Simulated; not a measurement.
# O6KClSn4, r2SCAN: a self-consistent calculation at fixed positions

Program: an electronic-structure code (development build), plane waves with its own PAW datasets. The cell is a known structure type with other elements put in, at an estimated volume. It was generated, and needn't be a real material.

## Input

Lengths are in Å, energies in eV and positions fractional. Keys for the starting density, mixing and convergence are left out.

```yaml
crystal:
  lattice:
    - [5.397903, 0.0, 0.0]
    - [-2.698952, 4.674726, 0.0]
    - [0.0, 0.0, 9.126691]
  atoms:
    - { symbol: O, position: [0.5, 0.0, 0.3136] }
    - { symbol: O, position: [0.5, 0.5, 0.3136] }
    - { symbol: O, position: [0.0, 0.5, 0.3136] }
    - { symbol: O, position: [0.0, 0.5, 0.6864] }
    - { symbol: O, position: [0.5, 0.5, 0.6864] }
    - { symbol: O, position: [0.5, 0.0, 0.6864] }
    - { symbol: K, position: [0.0, 0.0, 0.5] }
    - { symbol: Cl, position: [0.0, 0.0, 0.0] }
    - { symbol: Sn, position: [0.3333, 0.6667, 0.20533] }
    - { symbol: Sn, position: [0.6666, 0.3333, 0.20533] }
    - { symbol: Sn, position: [0.3333, 0.6667, 0.79467] }
    - { symbol: Sn, position: [0.6667, 0.3334, 0.79467] }
kpoints:
  mp_grid: { grid: [4, 4, 2], shift: [0.0, 0.0, 0.5] }
magnetization:
  spin_polarized: false
scf:
  occupations: { method: fermi_dirac }
  lower_state_search: "off"
hamiltonian:
  pseudopotentials: { kind: paw }
  xc: r2scan
basis:
  ecutwfc: 500
```

## Result

- Free energy: -30187.7012 eV per cell, -2515.6418 eV per atom (its zero depends on the PAW datasets)
- Energy extrapolated to zero smearing: -30187.6878 eV per cell
- Valence electrons: 108
- k-points at the start of the run: 10
- Spin: not polarised

Electrons near each atom are the smooth valence density's integral over a sphere (radii in Å: O 0.95, K 1.40, Cl 1.28, Sn 1.40). The spheres may overlap, only waves up to 11 Å⁻¹ are summed, and the values aren't ionic charges.

| Atom | Electrons |
|---|---|
| O 1 | 5.89 |
| O 2 | 5.89 |
| O 3 | 5.89 |
| O 4 | 5.89 |
| O 5 | 5.89 |
| O 6 | 5.89 |
| K 7 | 7.78 |
| Cl 8 | 6.17 |
| Sn 9 | 13.29 |
| Sn 10 | 13.29 |
| Sn 11 | 13.29 |
| Sn 12 | 13.29 |

Long-wave Fourier components of the smooth valence density, as its integral over the cell times exp(-iG·r), in electrons:

| h k l | d, Å | Re | Im |
|---|---|---|---|
| 0 0 1 | 9.127 | -1.10 | 0.00 |
| 0 1 0 | 4.675 | -20.1 | 0.00 |
| 1 0 0 | 4.675 | -20.1 | 0.00 |
| 1 -1 0 | 4.675 | -20.1 | -0.01 |
| 0 0 2 | 4.563 | -45.8 | 0.00 |
| 0 1 1 | 4.161 | -2.93 | 0.00 |
| 0 1 -1 | 4.161 | -2.93 | 0.01 |
| 1 0 1 | 4.161 | -2.93 | 0.00 |
| 1 0 -1 | 4.161 | -2.93 | -0.01 |
| 1 -1 1 | 4.161 | -2.93 | 0.00 |
| 1 -1 -1 | 4.161 | -2.93 | 0.00 |
| 0 1 2 | 3.265 | 30.5 | 0.00 |
| 0 1 -2 | 3.265 | 30.5 | 0.00 |
| 1 0 2 | 3.265 | 30.5 | 0.00 |

This state isn't known to be the ground state.
